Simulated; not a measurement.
# H2O4In2, r2SCAN: a self-consistent calculation at fixed positions

Program: an electronic-structure code (development build), plane waves with its own PAW datasets. The cell is a known structure type with other elements put in, at an estimated volume, with no exact symmetry. It was generated, and needn't be a real material.

## Input

Lengths are in Å, energies in eV and positions fractional. Keys for the starting density, mixing and convergence are left out.

```yaml
crystal:
  lattice:
    - [5.21971764, 0.05772839, -0.00462602]
    - [0.05004632, 4.42148633, 0.01225916]
    - [-0.00287628, 0.00879164, 3.22004417]
  atoms:
    - { symbol: H, position: [0.499549, 0.206202, 0.040686] }
    - { symbol: H, position: [0.028008, 0.753272, 0.489798] }
    - { symbol: O, position: [0.599797, 0.013406, 0.023487] }
    - { symbol: O, position: [0.120904, 0.984318, 0.478939] }
    - { symbol: O, position: [0.35797, 0.475808, 0.996208] }
    - { symbol: O, position: [0.877063, 0.505668, 0.533027] }
    - { symbol: In, position: [0.006675, 0.28266, 0.021649] }
    - { symbol: In, position: [0.495717, 0.756001, 0.521456] }
kpoints:
  mp_grid: { grid: [4, 4, 6], shift: [0.5, 0.5, 0.0] }
magnetization:
  spin_polarized: false
scf:
  occupations: { method: fermi_dirac, width: 0.0548 }
  lower_state_search: "off"
hamiltonian:
  pseudopotentials: { kind: paw }
  xc: r2scan
basis:
  ecutwfc: 500
```

## Result

- Free energy: -13530.9276 eV per cell, -1691.3659 eV per atom (its zero depends on the PAW datasets)
- Energy extrapolated to zero smearing: -13530.9276 eV per cell
- Valence electrons: 52
- k-points at the start of the run: 48
- Spin: not polarised

Electrons near each atom are the smooth valence density's integral over a sphere (radii in Å: H 0.66, O 0.95, In 1.40). The spheres may overlap, only waves up to 11 Å⁻¹ are summed, and the values aren't ionic charges.

| Atom | Electrons |
|---|---|
| H 1 | 1.08 |
| H 2 | 0.81 |
| O 3 | 5.97 |
| O 4 | 5.86 |
| O 5 | 5.82 |
| O 6 | 5.85 |
| In 7 | 11.98 |
| In 8 | 11.77 |

Long-wave Fourier components of the smooth valence density, as the integral over the cell of the density times exp(-iG·r), in electrons:

| h k l | d, Å | Re | Im |
|---|---|---|---|
| 1 0 0 | 5.219 | 0.00 | -1.90 |
| 0 1 0 | 4.421 | -1.42 | -0.33 |
| 1 1 0 | 3.411 | -3.12 | -14.1 |
| 1 -1 0 | 3.337 | -2.85 | 13.7 |
| 0 0 1 | 3.220 | 0.10 | -0.41 |
| 1 0 -1 | 2.743 | 1.25 | 0.20 |
| 1 0 1 | 2.738 | 0.09 | -2.03 |
| 0 1 1 | 2.610 | -3.36 | -17.3 |
| 2 0 0 | 2.609 | 14.9 | -0.19 |
| 0 1 -1 | 2.596 | 0.35 | -13.4 |
| 1 1 1 | 2.345 | -2.06 | 10.2 |
| 1 1 -1 | 2.338 | -3.31 | 10.8 |
| 1 -1 -1 | 2.323 | -1.23 | 9.90 |
| 1 -1 1 | 2.311 | -0.64 | 9.48 |

This state isn't known to be the ground state.
